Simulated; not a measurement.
# Ge4Fe4, PBE0: a self-consistent calculation at fixed positions

Program: an electronic-structure code (development build), plane waves with its own PAW datasets. The cell matches entry 1524803 of the Crystallography Open Database, at 1.017 times its volume per atom.

## Input

Lengths are in Å, energies in eV and positions fractional. Keys for the starting density, mixing and convergence are left out.

```yaml
crystal:
  lattice:
    - [4.715651, 0.0, 0.0]
    - [0.0, 4.715651, 0.0]
    - [0.0, 0.0, 4.715651]
  atoms:
    - { symbol: Ge, position: [0.842, 0.842, 0.842] }
    - { symbol: Ge, position: [0.658, 0.158, 0.342] }
    - { symbol: Ge, position: [0.342, 0.658, 0.158] }
    - { symbol: Ge, position: [0.158, 0.342, 0.658] }
    - { symbol: Fe, position: [0.135, 0.135, 0.135] }
    - { symbol: Fe, position: [0.365, 0.865, 0.635] }
    - { symbol: Fe, position: [0.635, 0.365, 0.865] }
    - { symbol: Fe, position: [0.865, 0.635, 0.365] }
kpoints:
  mp_grid: { grid: [2, 2, 2], shift: [0, 0, 0] }
magnetization:
  spin_polarized: false
scf:
  occupations: { method: fermi_dirac }
hamiltonian:
  pseudopotentials: { kind: paw }
  xc: pbe0
basis:
  ecutwfc: 420
```

## Result

The hybrid ran on the mesh above. Its free energy and density were then corrected to a 4×4×4 mesh, by adding the change that a PBE run showed between the two meshes.

- Free energy: -35095.9850 eV per cell, -4386.9981 eV per atom (its zero depends on the PAW datasets)
- Valence electrons: 120
- k-points at the start of the run: 4
- Spin: not polarised

Electrons near each atom are the smooth valence density's integral over a sphere (radii in Å: Ge 1.40, Fe 1.40). The spheres may overlap, only waves up to 11 Å⁻¹ are summed, and the values aren't ionic charges.

| Atom | Electrons |
|---|---|
| Ge 1 | 13.22 |
| Ge 2 | 13.22 |
| Ge 3 | 13.22 |
| Ge 4 | 13.22 |
| Fe 5 | 16.05 |
| Fe 6 | 16.05 |
| Fe 7 | 16.05 |
| Fe 8 | 16.05 |

Long-wave Fourier components of the smooth valence density, as its integral over the cell times exp(-iG·r), in electrons:

| h k l | d, Å | Re | Im |
|---|---|---|---|
| 0 1 1 | 3.334 | 0.00 | -5.53 |
| 0 1 -1 | 3.334 | 0.00 | -5.53 |
| 1 0 1 | 3.334 | 0.00 | -5.53 |
| 1 0 -1 | 3.334 | 0.00 | 5.53 |
| 1 1 0 | 3.334 | 0.00 | -5.53 |
| 1 -1 0 | 3.334 | 0.00 | -5.53 |
| 1 1 1 | 2.723 | 18.4 | -3.22 |
| 1 1 -1 | 2.723 | 18.4 | 3.22 |
| 1 -1 1 | 2.723 | 18.4 | 3.22 |
| 1 -1 -1 | 2.723 | 18.4 | -3.22 |
| 0 0 2 | 2.358 | -18.1 | 0.00 |
| 0 2 0 | 2.358 | -18.1 | 0.00 |
| 2 0 0 | 2.358 | -18.1 | 0.00 |
| 0 1 2 | 2.109 | 0.00 | -7.86 |

This state isn't known to be the ground state.
